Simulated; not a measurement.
# S4Tl2In2, r2SCAN: a self-consistent calculation at fixed positions

Program: an electronic-structure code (development build), plane waves with its own PAW datasets. The cell is strained, with displaced atoms. It was generated, and needn't be a real material.

## Input

Lengths are in Å, energies in eV and positions fractional. Keys for the starting density, mixing and convergence are left out.

```yaml
crystal:
  lattice:
    - [3.674863, -0.008878, 0.0239]
    - [-1.84512, 3.210764, 0.035901]
    - [0.092856, 0.214669, 14.646886]
  atoms:
    - { symbol: S, position: [0.375932, 0.656633, 0.600099] }
    - { symbol: S, position: [0.737861, 0.366303, 0.108422] }
    - { symbol: S, position: [0.243353, 0.616641, 0.90939] }
    - { symbol: S, position: [0.669204, 0.347327, 0.406671] }
    - { symbol: Tl, position: [0.366358, 0.686422, 0.249625] }
    - { symbol: Tl, position: [0.642958, 0.378377, 0.759791] }
    - { symbol: In, position: [0.996036, 0.97771, 0.999934] }
    - { symbol: In, position: [0.004881, 0.02707, 0.490662] }
kpoints:
  mp_grid: { grid: [6, 6, 2], shift: [0.0, 0.5, 0.0] }
magnetization:
  spin_polarized: false
scf:
  occupations: { method: gaussian, width: 0.0116 }
  lower_state_search: "off"
hamiltonian:
  pseudopotentials: { kind: paw }
  xc: r2scan
basis:
  ecutwfc: 500
```

## Result

- Free energy: -37768.3330 eV per cell, -4721.0416 eV per atom (its zero depends on the PAW datasets)
- Energy extrapolated to zero smearing: -37768.3330 eV per cell
- Valence electrons: 76
- k-points at the start of the run: 36
- Spin: not polarised

Electrons near each atom are the smooth valence density's integral over a sphere (radii in Å: S 1.32, Tl 1.40, In 1.40). The spheres may overlap, only waves up to 11 Å⁻¹ are summed, and the values aren't ionic charges.

| Atom | Electrons |
|---|---|
| S 1 | 5.37 |
| S 2 | 5.41 |
| S 3 | 5.52 |
| S 4 | 5.54 |
| Tl 5 | 11.23 |
| Tl 6 | 11.21 |
| In 7 | 11.57 |
| In 8 | 11.58 |

Long-wave Fourier components of the smooth valence density, as the integral over the cell of the density times exp(-iG·r), in electrons:

| h k l | d, Å | Re | Im |
|---|---|---|---|
| 0 0 1 | 14.641 | 0.67 | -1.07 |
| 0 0 2 | 7.321 | 7.25 | 2.08 |
| 0 0 3 | 4.880 | -2.13 | -1.24 |
| 0 0 4 | 3.660 | 22.6 | 1.71 |
| 0 1 0 | 3.205 | -0.16 | 1.26 |
| 1 -1 0 | 3.195 | 5.83 | -0.27 |
| 1 0 0 | 3.181 | 2.60 | 0.75 |
| 0 1 1 | 3.151 | 5.60 | -0.70 |
| 1 0 1 | 3.125 | -2.66 | -0.25 |
| 1 -1 -1 | 3.124 | -10.1 | -4.87 |
| 1 -1 1 | 3.119 | 6.53 | 0.10 |
| 0 1 -1 | 3.112 | -7.45 | 4.89 |
| 1 0 -1 | 3.092 | 7.60 | 0.45 |
| 0 1 2 | 2.969 | 21.4 | -1.45 |

This state isn't known to be the ground state.
